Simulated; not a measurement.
# Cs2Tm2Zn2Se6, PBE: a self-consistent calculation at fixed positions

Program: an electronic-structure code (development build), plane waves with its own PAW datasets. The cell is a known structure type with other elements put in, then strained and with its atoms displaced. It was generated, and needn't be a real material.

## Input

Lengths are in Å, energies in eV and positions fractional. Keys for the starting density, mixing and convergence are left out.

```yaml
crystal:
  lattice:
    - [4.274355, -0.013041, 0.025547]
    - [2.162245, -7.980447, 0.132401]
    - [-0.067675, 0.164863, -11.116949]
  atoms:
    - { symbol: Cs, position: [0.771791, 0.478766, 0.743191] }
    - { symbol: Cs, position: [0.331524, 0.425591, 0.260184] }
    - { symbol: Tm, position: [0.99424, 0.021381, 0.979501] }
    - { symbol: Tm, position: [0.955678, 0.027348, 0.543165] }
    - { symbol: Zn, position: [0.521651, 0.091726, 0.75716] }
    - { symbol: Zn, position: [0.484556, 0.940634, 0.232207] }
    - { symbol: Se, position: [0.417302, 0.232788, 0.966799] }
    - { symbol: Se, position: [0.612786, 0.799364, 0.430709] }
    - { symbol: Se, position: [0.632444, 0.763065, 0.067998] }
    - { symbol: Se, position: [0.377416, 0.240314, 0.543132] }
    - { symbol: Se, position: [0.091504, 0.86527, 0.766015] }
    - { symbol: Se, position: [0.943245, 0.184392, 0.248843] }
kpoints:
  mp_grid: { grid: [5, 3, 2], shift: [0.0, 0.5, 0.0] }
magnetization:
  spin_polarized: false
scf:
  occupations: { method: fermi_dirac }
  lower_state_search: "off"
hamiltonian:
  pseudopotentials: { kind: paw }
  xc: pbe
basis:
  ecutwfc: 420
```

## Result

- Free energy: -76628.8315 eV per cell, -6385.7360 eV per atom (its zero depends on the PAW datasets)
- Energy extrapolated to zero smearing: -76628.3675 eV per cell
- Valence electrons: 184
- k-points at the start of the run: 16
- Spin: not polarised

Electrons near each atom are the smooth valence density's integral over a sphere (radii in Å: Cs 1.40, Tm 1.40, Zn 1.40, Se 1.40). The spheres may overlap, only waves up to 11 Å⁻¹ are summed, and the values aren't ionic charges.

| Atom | Electrons |
|---|---|
| Cs 1 | 6.71 |
| Cs 2 | 6.76 |
| Tm 3 | 20.89 |
| Tm 4 | 20.84 |
| Zn 5 | 11.11 |
| Zn 6 | 11.21 |
| Se 7 | 15.09 |
| Se 8 | 14.94 |
| Se 9 | 14.99 |
| Se 10 | 15.07 |
| Se 11 | 15.05 |
| Se 12 | 15.05 |

Long-wave Fourier components of the smooth valence density, as its integral over the cell times exp(-iG·r), in electrons:

| h k l | d, Å | Re | Im |
|---|---|---|---|
| 0 0 1 | 11.113 | 3.53 | 3.00 |
| 0 1 0 | 7.971 | 72.5 | -16.0 |
| 0 1 -1 | 6.570 | -1.90 | -5.94 |
| 0 1 1 | 6.388 | 5.20 | 11.0 |
| 0 0 2 | 5.556 | 18.8 | -5.14 |
| 0 1 -2 | 4.623 | 21.0 | -2.20 |
| 0 1 2 | 4.496 | 14.9 | -6.48 |
| 1 1 0 | 4.134 | 3.61 | 0.86 |
| 1 0 0 | 4.122 | -1.23 | 6.69 |
| 0 2 0 | 3.986 | -5.74 | 0.34 |
| 1 1 -1 | 3.900 | 27.4 | -18.8 |
| 1 0 -1 | 3.870 | -10.2 | -12.6 |
| 1 0 1 | 3.860 | 10.1 | 9.83 |
| 1 1 1 | 3.851 | -21.6 | 13.1 |

This state isn't known to be the ground state.
